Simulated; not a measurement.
# CeB6, PBE: a self-consistent calculation at fixed positions

Program: an electronic-structure code (development build), plane waves with its own PAW datasets. The cell matches entry 2101693 of the Crystallography Open Database, at 1.013 times its volume per atom.

## Input

Lengths are in Å, energies in eV and positions fractional. Keys for the starting density, mixing and convergence are left out.

```yaml
crystal:
  lattice:
    - [4.15581819, 0.0, 0.0]
    - [0.0, 4.15581819, 0.0]
    - [0.0, 0.0, 4.15581819]
  atoms:
    - { symbol: Ce, position: [0.5, 0.5, 0.5] }
    - { symbol: B, position: [0.0, 0.0, 0.2973] }
    - { symbol: B, position: [0.0, 0.0, 0.7027] }
    - { symbol: B, position: [0.2973, 0.0, 0.0] }
    - { symbol: B, position: [0.7027, 0.0, 0.0] }
    - { symbol: B, position: [0.0, 0.2973, 0.0] }
    - { symbol: B, position: [0.0, 0.7027, 0.0] }
kpoints:
  mp_grid: { grid: [4, 4, 4], shift: [0.5, 0.5, 0.5] }
magnetization:
  spin_polarized: true
scf:
  occupations: { method: fermi_dirac }
hamiltonian:
  pseudopotentials: { kind: paw }
  xc: pbe
basis:
  ecutwfc: 420
```

## Result

- Free energy: -7514.7319 eV per cell, -1073.5331 eV per atom (its zero depends on the PAW datasets)
- Energy extrapolated to zero smearing: -7514.6369 eV per cell
- Valence electrons: 30
- k-points at the start of the run: 4
- Spin: collinear
- Total spin moment of the cell: about 1.1 μB

Electrons near each atom are the smooth valence density's integral over a sphere (radii in Å: Ce 1.40, B 1.15). The spheres may overlap, only waves up to 11 Å⁻¹ are summed, and the values aren't ionic charges. The spin moments are the program's own, from other spheres that don't overlap.

| Atom | Electrons | Spin moment, μB |
|---|---|---|
| Ce 1 | 9.29 | 0.95 |
| B 2 | 3.59 | 0.00 |
| B 3 | 3.59 | 0.00 |
| B 4 | 3.59 | 0.00 |
| B 5 | 3.59 | 0.00 |
| B 6 | 3.59 | 0.00 |
| B 7 | 3.59 | 0.00 |

Long-wave Fourier components of the smooth valence density, as its integral over the cell times exp(-iG·r), in electrons:

| h k l | d, Å | Re | Im |
|---|---|---|---|
| 0 0 1 | 4.156 | -0.02 | 0.00 |
| 0 1 0 | 4.156 | -0.02 | 0.00 |
| 1 0 0 | 4.156 | -0.02 | 0.00 |
| 0 1 1 | 2.939 | 5.54 | 0.00 |
| 0 1 -1 | 2.939 | 5.54 | 0.00 |
| 1 0 1 | 2.939 | 5.54 | 0.00 |
| 1 0 -1 | 2.939 | 5.54 | 0.00 |
| 1 1 0 | 2.939 | 5.54 | 0.00 |
| 1 -1 0 | 2.939 | 5.54 | 0.00 |
| 1 1 1 | 2.399 | -4.60 | 0.00 |
| 1 1 -1 | 2.399 | -4.60 | 0.00 |
| 1 -1 1 | 2.399 | -4.60 | 0.00 |
| 1 -1 -1 | 2.399 | -4.60 | 0.00 |
| 0 0 2 | 2.078 | 3.32 | 0.00 |

This state isn't known to be the ground state. An open f shell has many self-consistent states, and a run often ends in a higher one.
